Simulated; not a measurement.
# Tl2K3Cl2O5, PBE: a self-consistent calculation at fixed positions

Program: an electronic-structure code (development build), plane waves with its own PAW datasets. The cell is a known structure type with other elements put in, then strained and with its atoms displaced. It was generated, and needn't be a real material.

## Input

Lengths are in Å, energies in eV and positions fractional. Keys for the starting density, mixing and convergence are left out.

```yaml
crystal:
  lattice:
    - [0.015928, 4.373671, 0.007309]
    - [4.267558, 0.015928, 0.019982]
    - [2.083481, 2.173488, -12.962303]
  atoms:
    - { symbol: Tl, position: [0.593984, 0.622427, 0.833967] }
    - { symbol: Tl, position: [0.451472, 0.443477, 0.175119] }
    - { symbol: K, position: [0.044705, 0.003024, 0.994362] }
    - { symbol: K, position: [0.123112, 0.162562, 0.661592] }
    - { symbol: K, position: [0.831618, 0.89835, 0.319019] }
    - { symbol: Cl, position: [0.758048, 0.742809, 0.589668] }
    - { symbol: Cl, position: [0.288464, 0.275676, 0.411374] }
    - { symbol: O, position: [0.501371, 0.497665, 0.988549] }
    - { symbol: O, position: [0.569795, 0.101353, 0.823556] }
    - { symbol: O, position: [0.117694, 0.592523, 0.794244] }
    - { symbol: O, position: [0.369569, 0.926273, 0.183205] }
    - { symbol: O, position: [0.856287, 0.330969, 0.195733] }
kpoints:
  mp_grid: { grid: [4, 4, 2], shift: [0.0, 0.0, 0.5] }
magnetization:
  spin_polarized: false
scf:
  occupations: { method: fermi_dirac }
  lower_state_search: "off"
hamiltonian:
  pseudopotentials: { kind: paw }
  xc: pbe
basis:
  ecutwfc: 420
```

## Result

- Free energy: -32492.6599 eV per cell, -2707.7217 eV per atom (its zero depends on the PAW datasets)
- Energy extrapolated to zero smearing: -32492.3957 eV per cell
- Valence electrons: 97
- k-points at the start of the run: 16
- Spin: not polarised

Electrons near each atom are the smooth valence density's integral over a sphere (radii in Å: Tl 1.40, K 1.40, Cl 1.28, O 0.95). The spheres may overlap, only waves up to 11 Å⁻¹ are summed, and the values aren't ionic charges.

| Atom | Electrons |
|---|---|
| Tl 1 | 11.48 |
| Tl 2 | 11.52 |
| K 3 | 7.82 |
| K 4 | 7.88 |
| K 5 | 7.95 |
| Cl 6 | 6.12 |
| Cl 7 | 6.12 |
| O 8 | 5.52 |
| O 9 | 5.52 |
| O 10 | 5.44 |
| O 11 | 5.51 |
| O 12 | 5.61 |

Long-wave Fourier components of the smooth valence density, as its integral over the cell times exp(-iG·r), in electrons:

| h k l | d, Å | Re | Im |
|---|---|---|---|
| 0 0 1 | 12.976 | 15.4 | -0.06 |
| 0 0 2 | 6.488 | -18.1 | 0.71 |
| 0 0 3 | 4.325 | -11.2 | 5.58 |
| 1 0 0 | 4.315 | -9.60 | 0.80 |
| 1 0 1 | 4.310 | -12.5 | 1.86 |
| 0 1 0 | 4.217 | -4.19 | -1.19 |
| 0 1 1 | 4.205 | -14.6 | -0.50 |
| 1 0 -1 | 3.908 | -9.74 | -3.08 |
| 1 0 2 | 3.898 | -1.67 | -6.97 |
| 0 1 -1 | 3.841 | 0.06 | 3.48 |
| 0 1 2 | 3.813 | -3.09 | 0.36 |
| 1 0 -2 | 3.350 | 8.98 | 0.81 |
| 1 0 3 | 3.339 | 11.6 | -2.51 |
| 0 1 -2 | 3.311 | 9.34 | -0.34 |

This state isn't known to be the ground state.
